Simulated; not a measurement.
# As2Rh2Ce2, r2SCAN: a self-consistent calculation at fixed positions

Program: an electronic-structure code (development build), plane waves with its own PAW datasets. The cell is a known structure type with other elements put in, then strained and with its atoms displaced. It was generated, and needn't be a real material.

## Input

Lengths are in Å, energies in eV and positions fractional. Keys for the starting density, mixing and convergence are left out.

```yaml
crystal:
  lattice:
    - [-0.002295, 4.111617, 0.000251]
    - [4.111361, -0.002295, -0.000205]
    - [2.054899, 2.054212, -7.3442]
  atoms:
    - { symbol: As, position: [0.981903, 0.982701, 1.9e-05] }
    - { symbol: As, position: [0.747353, 0.28196, 0.516] }
    - { symbol: Rh, position: [0.180715, 0.206609, 0.657823], spin: 1.0 }
    - { symbol: Rh, position: [0.925626, 0.409755, 0.164688], spin: 1.0 }
    - { symbol: Ce, position: [0.598855, 0.630879, 0.833598], spin: 1.0 }
    - { symbol: Ce, position: [0.294014, 0.86132, 0.341695], spin: 1.0 }
kpoints:
  mp_grid: { grid: [5, 5, 3], shift: [0.5, 0.5, 0.0] }
magnetization:
  spin_polarized: true
scf:
  occupations: { method: fermi_dirac }
hamiltonian:
  pseudopotentials: { kind: paw }
  xc: r2scan
basis:
  ecutwfc: 500
```

## Result

- Free energy: -35746.1524 eV per cell, -5957.6921 eV per atom (its zero depends on the PAW datasets)
- Energy extrapolated to zero smearing: -35746.0472 eV per cell
- Valence electrons: 88
- k-points at the start of the run: 38
- Spin: collinear
- Total spin moment of the cell: about 1.5 μB

Electrons near each atom are the smooth valence density's integral over a sphere (radii in Å: As 1.40, Rh 1.40, Ce 1.40). The spheres may overlap, only waves up to 11 Å⁻¹ are summed, and the values aren't ionic charges. The spin moments are the program's own, from other spheres that don't overlap.

| Atom | Electrons | Spin moment, μB |
|---|---|---|
| As 1 | 14.52 | -0.01 |
| As 2 | 14.64 | -0.01 |
| Rh 3 | 16.65 | -0.06 |
| Rh 4 | 16.51 | -0.06 |
| Ce 5 | 9.33 | 0.74 |
| Ce 6 | 9.31 | 0.76 |

Long-wave Fourier components of the smooth valence density, as its integral over the cell times exp(-iG·r), in electrons:

| h k l | d, Å | Re | Im |
|---|---|---|---|
| 0 0 1 | 7.344 | -0.94 | 1.30 |
| 1 0 0 | 3.959 | 21.3 | 4.64 |
| 1 0 1 | 3.959 | 18.0 | -4.09 |
| 0 1 1 | 3.959 | 7.58 | 20.3 |
| 0 1 0 | 3.959 | 1.67 | -19.7 |
| 0 0 2 | 3.672 | 6.05 | -13.7 |
| 1 0 -1 | 3.149 | 6.42 | 10.0 |
| 0 1 2 | 3.149 | -11.8 | 0.99 |
| 1 0 2 | 3.148 | 5.05 | -4.24 |
| 0 1 -1 | 3.148 | -2.34 | 8.97 |
| 1 -1 0 | 2.909 | 0.44 | -0.23 |
| 1 1 1 | 2.906 | -0.61 | 0.28 |
| 1 -1 -1 | 2.705 | 14.1 | -18.6 |
| 1 -1 1 | 2.704 | 9.68 | 24.5 |

This state isn't known to be the ground state. An open f shell has many self-consistent states, and a run often ends in a higher one.
